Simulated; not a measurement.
# Tl2Ca6H4, a composed functional: a self-consistent calculation at fixed positions

Program: an electronic-structure code (development build), plane waves with its own PAW datasets. The cell is a known structure type with other elements put in, at an estimated volume. It was generated, and needn't be a real material.

## Input

Lengths are in Å, energies in eV and positions fractional. Keys for the starting density, mixing and convergence are left out.

```yaml
crystal:
  lattice:
    - [4.490925, 5.763781, 0.0]
    - [4.490925, -5.763781, 0.0]
    - [0.0, 0.0, -5.281472]
  atoms:
    - { symbol: Tl, position: [0.69275, 0.30725, 0.75] }
    - { symbol: Tl, position: [0.30725, 0.69275, 0.25] }
    - { symbol: Ca, position: [0.1099, 0.8901, 0.75] }
    - { symbol: Ca, position: [0.8901, 0.1099, 0.25] }
    - { symbol: Ca, position: [0.591, 0.8142, 0.75] }
    - { symbol: Ca, position: [0.409, 0.1858, 0.25] }
    - { symbol: Ca, position: [0.8142, 0.591, 0.25] }
    - { symbol: Ca, position: [0.1858, 0.409, 0.75] }
    - { symbol: H, position: [0.149, 0.149, 0.0] }
    - { symbol: H, position: [0.851, 0.851, 0.5] }
    - { symbol: H, position: [0.851, 0.851, 0.0] }
    - { symbol: H, position: [0.149, 0.149, 0.5] }
kpoints:
  mp_grid: { grid: [3, 3, 4], shift: [0.0, 0.0, 0.5] }
magnetization:
  spin_polarized: false
scf:
  occupations: { method: fermi_dirac, width: 0.0113 }
  lower_state_search: "off"
hamiltonian:
  pseudopotentials: { kind: paw }
  xc: { exchange: { rpw86: 0.29, slater: 0.71 }, correlation: pbe }
basis:
  ecutwfc: 420
```

## Result

- Free energy: -33099.7730 eV per cell, -2758.3144 eV per atom (its zero depends on the PAW datasets)
- Energy extrapolated to zero smearing: -33099.7705 eV per cell
- Valence electrons: 90
- k-points at the start of the run: 8
- Spin: not polarised

Electrons near each atom are the smooth valence density's integral over a sphere (radii in Å: Tl 1.40, Ca 1.40, H 0.66). The spheres may overlap, only waves up to 11 Å⁻¹ are summed, and the values aren't ionic charges.

| Atom | Electrons |
|---|---|
| Tl 1 | 11.31 |
| Tl 2 | 11.31 |
| Ca 3 | 8.46 |
| Ca 4 | 8.46 |
| Ca 5 | 8.41 |
| Ca 6 | 8.41 |
| Ca 7 | 8.41 |
| Ca 8 | 8.41 |
| H 9 | 0.64 |
| H 10 | 0.64 |
| H 11 | 0.64 |
| H 12 | 0.64 |

Long-wave Fourier components of the smooth valence density, as its integral over the cell times exp(-iG·r), in electrons:

| h k l | d, Å | Re | Im |
|---|---|---|---|
| 0 1 0 | 7.085 | -0.19 | 0.00 |
| 1 0 0 | 7.085 | -0.19 | 0.00 |
| 1 -1 0 | 5.764 | -3.95 | 0.00 |
| 1 1 0 | 4.491 | 8.74 | 0.00 |
| 0 1 1 | 4.234 | 3.03 | 0.00 |
| 0 1 -1 | 4.234 | -3.03 | 0.00 |
| 1 0 1 | 4.234 | -3.03 | 0.00 |
| 1 0 -1 | 4.234 | 3.03 | 0.00 |
| 1 -1 1 | 3.894 | -1.73 | 0.00 |
| 1 -1 -1 | 3.894 | 1.73 | 0.00 |
| 0 2 0 | 3.542 | -14.3 | 0.00 |
| 2 0 0 | 3.542 | -14.3 | 0.00 |
| 1 -2 0 | 3.533 | 14.0 | 0.00 |
| 2 -1 0 | 3.533 | 14.0 | 0.00 |

This state isn't known to be the ground state.
